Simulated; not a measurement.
# Hg2Cs4Se4, a composed functional: a self-consistent calculation at fixed positions

Program: an electronic-structure code (development build), plane waves with its own PAW datasets. The cell is strained, with displaced atoms. It was generated, and needn't be a real material.

## Input

Lengths are in Å, energies in eV and positions fractional. Keys for the starting density, mixing and convergence are left out.

```yaml
crystal:
  lattice:
    - [8.035146, 0.128251, -0.046226]
    - [0.161866, 10.009761, -0.0245]
    - [-0.026608, -0.011173, 4.689239]
  atoms:
    - { symbol: Hg, position: [0.498193, 0.507174, 0.019967] }
    - { symbol: Hg, position: [0.001364, 0.990359, 0.001127] }
    - { symbol: Cs, position: [0.388857, 0.828999, 0.497653] }
    - { symbol: Cs, position: [0.611303, 0.167295, 0.485414] }
    - { symbol: Cs, position: [0.888345, 0.675129, 0.484043] }
    - { symbol: Cs, position: [0.118674, 0.317899, 0.498695] }
    - { symbol: Se, position: [0.228074, 0.594198, 0.998002] }
    - { symbol: Se, position: [0.764715, 0.418471, 0.034285] }
    - { symbol: Se, position: [0.724483, 0.911807, 0.99863] }
    - { symbol: Se, position: [0.263736, 0.099518, 0.02653] }
kpoints:
  mp_grid: { grid: [2, 1, 3], shift: [0, 0, 0] }
magnetization:
  spin_polarized: false
scf:
  occupations: { method: fermi_dirac, width: 0.0126 }
hamiltonian:
  pseudopotentials: { kind: paw }
  xc: { exchange: pbesol, correlation: pbesol, exx: { coeff: 0.206 } }
basis:
  ecutwfc: 420
```

## Result

The hybrid ran on the mesh above. Its free energy and density were then corrected to a 3×2×4 mesh, by adding the change that a PBEsol run showed between the two meshes.

- Free energy: -71590.6666 eV per cell, -7159.0667 eV per atom (its zero depends on the PAW datasets)
- Valence electrons: 140
- k-points at the start of the run: 4
- Spin: not polarised

Electrons near each atom are the smooth valence density's integral over a sphere (radii in Å: Hg 1.40, Cs 1.40, Se 1.40). The spheres may overlap, only waves up to 11 Å⁻¹ are summed, and the values aren't ionic charges.

| Atom | Electrons |
|---|---|
| Hg 1 | 18.85 |
| Hg 2 | 18.71 |
| Cs 3 | 6.70 |
| Cs 4 | 6.69 |
| Cs 5 | 6.70 |
| Cs 6 | 6.71 |
| Se 7 | 15.16 |
| Se 8 | 15.18 |
| Se 9 | 15.09 |
| Se 10 | 15.09 |

Long-wave Fourier components of the smooth valence density, as its integral over the cell times exp(-iG·r), in electrons:

| h k l | d, Å | Re | Im |
|---|---|---|---|
| 0 1 0 | 10.006 | 0.16 | 2.09 |
| 1 0 0 | 8.032 | -0.48 | -0.66 |
| 1 1 0 | 6.364 | 18.6 | 0.11 |
| 1 -1 0 | 6.168 | 21.3 | -0.41 |
| 0 2 0 | 5.003 | 42.7 | -1.71 |
| 0 0 1 | 4.689 | 64.3 | -8.17 |
| 1 2 0 | 4.309 | -37.6 | 5.33 |
| 0 1 -1 | 4.253 | 1.80 | -0.41 |
| 0 1 1 | 4.239 | -3.43 | 4.49 |
| 1 -2 0 | 4.187 | 35.9 | 2.05 |
| 1 0 -1 | 4.069 | -1.08 | -2.00 |
| 1 0 1 | 4.030 | 1.22 | 1.42 |
| 2 0 0 | 4.016 | -17.3 | -2.99 |
| 1 1 -1 | 3.796 | 33.7 | 1.80 |

This state isn't known to be the ground state.
